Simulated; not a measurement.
# Er2Cl6, PBE: a self-consistent calculation at fixed positions

Program: an electronic-structure code (development build), plane waves with its own PAW datasets. The cell is strained, with displaced atoms. It was generated, and needn't be a real material.

## Input

Lengths are in Å, energies in eV and positions fractional. Keys for the starting density, mixing and convergence are left out.

```yaml
crystal:
  lattice:
    - [3.344823, 5.876347, -0.004327]
    - [3.336878, -5.871745, 0.024084]
    - [2.191498, 0.015804, -5.727367]
  atoms:
    - { symbol: Er, position: [0.171822, 0.841238, 0.997465] }
    - { symbol: Er, position: [0.820355, 0.165128, 0.006133] }
    - { symbol: Cl, position: [0.212283, 0.214748, 0.750715] }
    - { symbol: Cl, position: [0.788498, 0.780409, 0.236008] }
    - { symbol: Cl, position: [0.415352, 0.060174, 0.257904] }
    - { symbol: Cl, position: [0.932986, 0.585459, 0.76027] }
    - { symbol: Cl, position: [0.586496, 0.948691, 0.742817] }
    - { symbol: Cl, position: [0.062809, 0.416859, 0.239838] }
kpoints:
  mp_grid: { grid: [3, 3, 3], shift: [0.0, 0.5, 0.0] }
magnetization:
  spin_polarized: false
scf:
  occupations: { method: fermi_dirac }
  lower_state_search: "off"
hamiltonian:
  pseudopotentials: { kind: paw }
  xc: pbe
basis:
  ecutwfc: 420
```

## Result

- Free energy: -30664.7267 eV per cell, -3833.0908 eV per atom (its zero depends on the PAW datasets)
- Energy extrapolated to zero smearing: -30664.1108 eV per cell
- Valence electrons: 86
- k-points at the start of the run: 14
- Spin: not polarised

Electrons near each atom are the smooth valence density's integral over a sphere (radii in Å: Er 1.40, Cl 1.28). The spheres may overlap, only waves up to 11 Å⁻¹ are summed, and the values aren't ionic charges.

| Atom | Electrons |
|---|---|
| Er 1 | 20.02 |
| Er 2 | 20.01 |
| Cl 3 | 6.24 |
| Cl 4 | 6.26 |
| Cl 5 | 6.26 |
| Cl 6 | 6.25 |
| Cl 7 | 6.25 |
| Cl 8 | 6.25 |

Long-wave Fourier components of the smooth valence density, as its integral over the cell times exp(-iG·r), in electrons:

| h k l | d, Å | Re | Im |
|---|---|---|---|
| 1 -1 0 | 5.874 | -22.5 | -1.41 |
| 0 0 1 | 5.734 | 38.7 | -0.39 |
| 0 1 0 | 5.517 | 22.9 | -0.59 |
| 1 0 0 | 5.515 | 20.3 | 0.60 |
| 1 0 1 | 4.803 | 18.9 | 0.63 |
| 0 1 1 | 4.788 | 18.4 | 0.22 |
| 1 -1 1 | 4.113 | -16.7 | -0.55 |
| 1 -1 -1 | 4.093 | -18.1 | -1.08 |
| 0 1 -1 | 3.473 | 15.5 | -0.03 |
| 1 0 -1 | 3.466 | 13.8 | 0.88 |
| 1 -2 0 | 3.319 | -31.0 | -2.15 |
| 2 -1 0 | 3.317 | -28.9 | -2.21 |
| 1 1 1 | 3.274 | 30.8 | 0.01 |
| 2 -1 1 | 3.146 | -7.87 | -1.25 |

This state isn't known to be the ground state.
